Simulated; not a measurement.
# PtSi2Pd2, r2SCAN with spin-orbit coupling: a self-consistent calculation at fixed positions

Program: an electronic-structure code (development build), plane waves with its own PAW datasets. The cell is a known structure type with other elements put in, then strained and with its atoms displaced. It was generated, and needn't be a real material.

## Input

Lengths are in Å, energies in eV and positions fractional. Keys for the starting density, mixing and convergence are left out.

```yaml
crystal:
  lattice:
    - [-0.072858, 3.871841, 0.038082]
    - [3.909669, -0.072858, -0.026149]
    - [1.950581, 1.852633, -4.872063]
  atoms:
    - { symbol: Pt, position: [0.988343, 0.980448, 0.002696] }
    - { symbol: Si, position: [0.361474, 0.350941, 0.260577] }
    - { symbol: Si, position: [0.623546, 0.641118, 0.735532] }
    - { symbol: Pd, position: [0.74026, 0.218135, 0.5109], spin: 1, spin_axis: [0.35048, 0.33288, -0.87542] }
    - { symbol: Pd, position: [0.268845, 0.753428, 0.488848], spin: 1, spin_axis: [0.35048, 0.33288, -0.87542] }
kpoints:
  mp_grid: { grid: [5, 5, 4], shift: [0.0, 0.0, 0.0] }
magnetization:
  noncollinear: true
  spin_orbit: true
scf:
  occupations: { method: fermi_dirac, width: 0.0507 }
hamiltonian:
  pseudopotentials: { kind: paw_fr }
  xc: r2scan
basis:
  ecutwfc: 500
```

## Result

- Free energy: -27745.9588 eV per cell, -5549.1918 eV per atom (its zero depends on the PAW datasets)
- Energy extrapolated to zero smearing: -27745.9468 eV per cell
- Valence electrons: 62
- k-points at the start of the run: 100
- Spin: spinor wavefunctions, with every site's spin moment under 0.01 μB

Electrons near each atom are the smooth valence density's integral over a sphere (radii in Å: Pt 1.40, Si 1.40, Pd 1.40). The spheres may overlap, only waves up to 11 Å⁻¹ are summed, and the values aren't ionic charges.

| Atom | Electrons |
|---|---|
| Pt 1 | 16.74 |
| Si 2 | 4.10 |
| Si 3 | 4.25 |
| Pd 4 | 18.02 |
| Pd 5 | 18.01 |

Long-wave Fourier components of the smooth valence density, as its integral over the cell times exp(-iG·r), in electrons:

| h k l | d, Å | Re | Im |
|---|---|---|---|
| 0 0 1 | 4.877 | -15.7 | -0.28 |
| 0 1 1 | 3.643 | 9.04 | 1.15 |
| 1 0 0 | 3.620 | 7.99 | 0.89 |
| 0 1 0 | 3.611 | 13.5 | 1.77 |
| 1 0 1 | 3.573 | 10.9 | 0.56 |
| 1 -1 0 | 2.802 | -10.0 | 2.16 |
| 1 1 1 | 2.700 | -9.99 | 0.58 |
| 0 1 2 | 2.515 | 9.28 | 0.79 |
| 1 0 -1 | 2.513 | 13.0 | 0.76 |
| 0 1 -1 | 2.484 | 6.12 | 0.93 |
| 1 0 2 | 2.466 | 10.5 | 0.38 |
| 1 -1 -1 | 2.454 | 27.8 | -2.59 |
| 0 0 2 | 2.438 | 26.8 | -0.30 |
| 1 -1 1 | 2.406 | 26.9 | -2.80 |

This state isn't known to be the ground state.
